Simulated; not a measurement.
# O10Cd4Cr2, BLYP: a self-consistent calculation at fixed positions

Program: an electronic-structure code (development build), plane waves with its own PAW datasets. The cell is a known structure type with other elements put in, at an estimated volume. It was generated, and needn't be a real material.

## Input

Lengths are in Å, energies in eV and positions fractional. Keys for the starting density, mixing and convergence are left out.

```yaml
crystal:
  lattice:
    - [0.0, 5.404459, 0.0]
    - [6.705952, -2.702229, 0.0]
    - [2.90957, 0.0, -6.146912]
  atoms:
    - { symbol: O, position: [0.0894, 0.7046, 0.7757] }
    - { symbol: O, position: [0.3848, 0.2954, 0.2243] }
    - { symbol: O, position: [0.9106, 0.2954, 0.2243] }
    - { symbol: O, position: [0.6152, 0.7046, 0.7757] }
    - { symbol: Cd, position: [0.1438, 0.2876, 0.8854] }
    - { symbol: Cd, position: [0.8562, 0.7124, 0.1146] }
    - { symbol: Cd, position: [0.5203, 0.0406, 0.7308] }
    - { symbol: Cd, position: [0.4797, 0.9594, 0.2692] }
    - { symbol: Cr, position: [0.8298, 0.6596, 0.6615] }
    - { symbol: Cr, position: [0.1702, 0.3404, 0.3385] }
    - { symbol: O, position: [0.254, 0.0, 0.0] }
    - { symbol: O, position: [0.746, 0.0, 0.0] }
    - { symbol: O, position: [0.0911, 0.1822, 0.5934] }
    - { symbol: O, position: [0.9089, 0.8178, 0.4066] }
    - { symbol: O, position: [0.7039, 0.4078, 0.7013] }
    - { symbol: O, position: [0.2961, 0.5922, 0.2987] }
kpoints:
  mp_grid: { grid: [4, 3, 3], shift: [0.0, 0.0, 0.0] }
magnetization:
  spin_polarized: false
scf:
  occupations: { method: fermi_dirac, width: 0.0547 }
  lower_state_search: "off"
hamiltonian:
  pseudopotentials: { kind: paw }
  xc: blyp
basis:
  ecutwfc: 420
```

## Result

- Free energy: -45538.6434 eV per cell, -2846.1652 eV per atom (its zero depends on the PAW datasets)
- Energy extrapolated to zero smearing: -45538.6307 eV per cell
- Valence electrons: 168
- k-points at the start of the run: 19
- Spin: not polarised

Electrons near each atom are the smooth valence density's integral over a sphere (radii in Å: O 0.95, Cd 1.40, Cr 1.40). The spheres may overlap, only waves up to 11 Å⁻¹ are summed, and the values aren't ionic charges.

| Atom | Electrons |
|---|---|
| O 1 | 5.76 |
| O 2 | 5.76 |
| O 3 | 5.76 |
| O 4 | 5.76 |
| Cd 5 | 18.53 |
| Cd 6 | 18.53 |
| Cd 7 | 18.59 |
| Cd 8 | 18.59 |
| Cr 9 | 17.80 |
| Cr 10 | 17.80 |
| O 11 | 5.62 |
| O 12 | 5.62 |
| O 13 | 5.76 |
| O 14 | 5.76 |
| O 15 | 5.77 |
| O 16 | 5.77 |

Long-wave Fourier components of the smooth valence density, as the integral over the cell of the density times exp(-iG·r), in electrons:

| h k l | d, Å | Re | Im |
|---|---|---|---|
| 0 0 1 | 6.147 | 11.9 | 0.00 |
| 0 1 0 | 6.061 | 13.2 | 0.00 |
| 0 1 1 | 5.705 | 10.2 | 0.00 |
| 1 0 0 | 4.936 | 5.45 | 0.00 |
| 1 -1 0 | 4.936 | 5.45 | 0.00 |
| 1 0 1 | 4.225 | -5.09 | 0.00 |
| 1 -1 -1 | 4.225 | -5.09 | 0.00 |
| 0 1 -1 | 3.612 | 1.97 | 0.00 |
| 1 0 -1 | 3.558 | 16.8 | 0.00 |
| 1 -1 1 | 3.558 | 16.8 | 0.00 |
| 0 1 2 | 3.387 | 23.6 | 0.00 |
| 1 1 1 | 3.381 | 1.44 | 0.00 |
| 1 -2 -1 | 3.381 | 1.44 | 0.00 |
| 0 2 1 | 3.344 | 19.5 | 0.00 |

This state isn't known to be the ground state. Spin polarisation was switched off, and a magnetic state may lie much lower.
